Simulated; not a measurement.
# PdCs2I6, BLYP: a self-consistent calculation at fixed positions

Program: an electronic-structure code (development build), plane waves with its own PAW datasets. The cell is disordered. It was generated, and needn't be a real material.

## Input

Lengths are in Å, energies in eV and positions fractional. Keys for the starting density, mixing and convergence are left out.

```yaml
crystal:
  lattice:
    - [7.183563, -1.53652, -0.983559]
    - [0.312371, 7.067658, 0.522181]
    - [0.647479, -1.001911, 7.837803]
  atoms:
    - { symbol: Pd, position: [0.301254, 0.157627, 0.1497], spin: 1.0 }
    - { symbol: Cs, position: [0.509599, 0.940984, 0.538695] }
    - { symbol: Cs, position: [0.982962, 0.757938, 0.821294] }
    - { symbol: I, position: [0.14403, 0.625904, 0.247596] }
    - { symbol: I, position: [0.758683, 0.490187, 0.402349] }
    - { symbol: I, position: [0.540103, 0.832167, 0.053542] }
    - { symbol: I, position: [0.902783, 0.24273, 0.042217] }
    - { symbol: I, position: [0.346334, 0.407608, 0.504444] }
    - { symbol: I, position: [0.971936, 0.246641, 0.644217] }
kpoints:
  mp_grid: { grid: [3, 3, 3], shift: [0.5, 0.5, 0.0] }
magnetization:
  spin_polarized: true
scf:
  occupations: { method: gaussian, width: 0.2605 }
hamiltonian:
  pseudopotentials: { kind: paw }
  xc: blyp
basis:
  ecutwfc: 420
```

## Result

- Free energy: -63552.8489 eV per cell, -7061.4277 eV per atom (its zero depends on the PAW datasets)
- Energy extrapolated to zero smearing: -63552.6931 eV per cell
- Valence electrons: 138
- k-points at the start of the run: 14
- Spin: collinear, with every site's spin moment under 0.01 μB

Electrons near each atom are the smooth valence density's integral over a sphere (radii in Å: Pd 1.40, Cs 1.40, I 1.40). The spheres may overlap, only waves up to 11 Å⁻¹ are summed, and the values aren't ionic charges.

| Atom | Electrons |
|---|---|
| Pd 1 | 16.89 |
| Cs 2 | 6.68 |
| Cs 3 | 6.68 |
| I 4 | 15.06 |
| I 5 | 15.02 |
| I 6 | 15.04 |
| I 7 | 15.03 |
| I 8 | 15.05 |
| I 9 | 15.09 |

Long-wave Fourier components of the smooth valence density, as its integral over the cell times exp(-iG·r), in electrons:

| h k l | d, Å | Re | Im |
|---|---|---|---|
| 0 0 1 | 7.913 | -1.84 | -26.3 |
| 1 0 0 | 7.295 | 9.12 | -8.55 |
| 0 1 0 | 6.976 | -14.1 | -19.9 |
| 1 -1 0 | 5.551 | -11.1 | 17.0 |
| 1 0 -1 | 5.460 | 16.8 | -10.3 |
| 0 1 -1 | 5.381 | 25.0 | -1.97 |
| 1 0 1 | 5.272 | -11.2 | 11.7 |
| 0 1 1 | 5.096 | 34.4 | 17.9 |
| 1 1 0 | 4.651 | -16.2 | -20.2 |
| 1 -1 1 | 4.581 | -24.3 | 17.5 |
| 1 -1 -1 | 4.508 | 4.88 | 1.51 |
| 1 1 -1 | 4.117 | -8.63 | -22.2 |
| 0 0 2 | 3.957 | 18.5 | -27.2 |
| 1 1 1 | 3.910 | -4.31 | -0.49 |

This state isn't known to be the ground state.
